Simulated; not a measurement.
# Cs2CdAgZn6, r2SCAN: a self-consistent calculation at fixed positions

Program: an electronic-structure code (development build), plane waves with its own PAW datasets. The cell is a slab in vacuum. It was generated, and needn't be a real material.

## Input

Lengths are in Å, energies in eV and positions fractional. Keys for the starting density, mixing and convergence are left out.

```yaml
crystal:
  lattice:
    - [7.031118, 0.0, 0.0]
    - [-3.556473, -6.152787, 0.0]
    - [0.0, 0.0, 21.31346109]
  atoms:
    - { symbol: Cs, position: [0.460026, 0.543823, 0.53832871] }
    - { symbol: Cs, position: [0.739131, 0.202782, 0.41377048] }
    - { symbol: Cd, position: [0.109513, 0.889332, 0.47134357] }
    - { symbol: Ag, position: [0.813997, 0.207041, 0.60119101] }
    - { symbol: Zn, position: [0.001184, 0.031746, 0.53614032] }
    - { symbol: Zn, position: [0.275162, 0.153863, 0.4047176] }
    - { symbol: Zn, position: [0.305808, 0.730869, 0.398809] }
    - { symbol: Zn, position: [0.966431, 0.546695, 0.54449944] }
    - { symbol: Zn, position: [0.418016, 0.983536, 0.5303212] }
    - { symbol: Zn, position: [0.78537, 0.687476, 0.4060421] }
kpoints:
  mp_grid: { grid: [3, 3, 1], shift: [0.0, 0.0, 0.0] }
magnetization:
  spin_polarized: false
scf:
  occupations: { method: fermi_dirac, width: 0.0327 }
  lower_state_search: "off"
hamiltonian:
  pseudopotentials: { kind: paw }
  xc: r2scan
efield:
  axis: 3
  dipole_correction: true
basis:
  ecutwfc: 500
```

## Result

- Free energy: -47189.1910 eV per cell, -4718.9191 eV per atom (its zero depends on the PAW datasets)
- Energy extrapolated to zero smearing: -47189.1735 eV per cell
- Valence electrons: 129
- k-points at the start of the run: 5
- Spin: not polarised

Electrons near each atom are the smooth valence density's integral over a sphere (radii in Å: Cs 1.40, Cd 1.40, Ag 1.40, Zn 1.40). The spheres may overlap, only waves up to 11 Å⁻¹ are summed, and the values aren't ionic charges.

| Atom | Electrons |
|---|---|
| Cs 1 | 6.70 |
| Cs 2 | 6.73 |
| Cd 3 | 19.62 |
| Ag 4 | 18.03 |
| Zn 5 | 11.58 |
| Zn 6 | 11.32 |
| Zn 7 | 10.98 |
| Zn 8 | 11.15 |
| Zn 9 | 11.25 |
| Zn 10 | 11.05 |

Long-wave Fourier components of the smooth valence density, as its integral over the cell times exp(-iG·r), in electrons:

| h k l | d, Å | Re | Im |
|---|---|---|---|
| 0 0 1 | 21.314 | -115 | -6.96 |
| 0 0 2 | 10.657 | 77.4 | 9.72 |
| 0 0 3 | 7.104 | -32.0 | -6.25 |
| 0 1 0 | 6.153 | 25.7 | 4.55 |
| 1 -1 0 | 6.122 | -12.4 | -18.5 |
| 1 0 0 | 6.087 | 22.6 | -4.30 |
| 0 1 1 | 5.911 | -9.68 | -7.00 |
| 0 1 -1 | 5.911 | -38.7 | -5.12 |
| 1 -1 1 | 5.884 | -2.60 | 9.22 |
| 1 -1 -1 | 5.884 | 22.1 | 28.6 |
| 1 0 1 | 5.853 | -34.7 | 11.7 |
| 1 0 -1 | 5.853 | -8.01 | 0.21 |
| 0 1 2 | 5.328 | -2.90 | 11.9 |
| 0 1 -2 | 5.328 | 43.4 | 7.55 |

This state isn't known to be the ground state.
